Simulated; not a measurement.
# Au3In3Gd3, r2SCAN: a self-consistent calculation at fixed positions

Program: an electronic-structure code (development build), plane waves with its own PAW datasets. The cell is a crystal's, with a point defect. It was generated, and needn't be a real material.

## Input

Lengths are in Å, energies in eV and positions fractional. Keys for the starting density, mixing and convergence are left out.

```yaml
crystal:
  lattice:
    - [7.736783, -0.044811, -0.092689]
    - [-3.907199, 6.699853, 0.033036]
    - [-0.04791, -0.007943, 3.86539]
  atoms:
    - { symbol: Au, position: [0.997423, 0.008908, 0.505593] }
    - { symbol: Au, position: [0.341941, 0.664894, 0.0026] }
    - { symbol: In, position: [0.669768, 0.338806, 0.005743] }
    - { symbol: Gd, position: [0.597071, 0.001036, 0.491827] }
    - { symbol: Gd, position: [0.403855, 0.4099, 0.504818] }
    - { symbol: Gd, position: [0.999584, 0.595565, 0.503383] }
    - { symbol: In, position: [0.252973, 0.997003, 0.99337] }
    - { symbol: In, position: [0.743193, 0.744992, 0.995046] }
    - { symbol: Au, position: [0.992991, 0.253147, 0.993461] }
kpoints:
  mp_grid: { grid: [3, 3, 5], shift: [0.0, 0.0, 0.0] }
magnetization:
  spin_polarized: false
scf:
  occupations: { method: fermi_dirac }
  lower_state_search: standard
hamiltonian:
  pseudopotentials: { kind: paw }
  xc: r2scan
basis:
  ecutwfc: 500
```

## Result

- Free energy: -84346.7925 eV per cell, -9371.8658 eV per atom (its zero depends on the PAW datasets)
- Energy extrapolated to zero smearing: -84346.5673 eV per cell
- Valence electrons: 150
- k-points at the start of the run: 23
- Spin: not polarised

Electrons near each atom are the smooth valence density's integral over a sphere (radii in Å: Au 1.40, In 1.40, Gd 1.40). The spheres may overlap, only waves up to 11 Å⁻¹ are summed, and the values aren't ionic charges.

| Atom | Electrons |
|---|---|
| Au 1 | 18.06 |
| Au 2 | 18.01 |
| In 3 | 11.77 |
| Gd 4 | 15.89 |
| Gd 5 | 15.90 |
| Gd 6 | 15.88 |
| In 7 | 11.58 |
| In 8 | 11.62 |
| Au 9 | 17.92 |

Long-wave Fourier components of the smooth valence density, as its integral over the cell times exp(-iG·r), in electrons:

| h k l | d, Å | Re | Im |
|---|---|---|---|
| 1 -1 0 | 6.727 | 3.61 | 13.0 |
| 0 1 0 | 6.677 | 2.46 | -1.12 |
| 1 0 0 | 6.659 | 8.52 | -3.15 |
| 1 -2 0 | 3.878 | 5.63 | 6.91 |
| 2 -1 0 | 3.867 | 9.96 | -3.36 |
| 0 0 1 | 3.865 | 3.66 | 1.18 |
| 1 1 0 | 3.839 | 12.7 | 0.39 |
| 1 -1 -1 | 3.379 | -8.19 | 6.08 |
| 1 0 -1 | 3.377 | -4.91 | -4.96 |
| 2 -2 0 | 3.364 | 7.37 | -1.21 |
| 0 1 -1 | 3.351 | -8.58 | 0.17 |
| 0 1 1 | 3.338 | -8.03 | 0.07 |
| 0 2 0 | 3.338 | 10.5 | -5.28 |
| 2 0 0 | 3.330 | 18.8 | 5.81 |

This state isn't known to be the ground state.
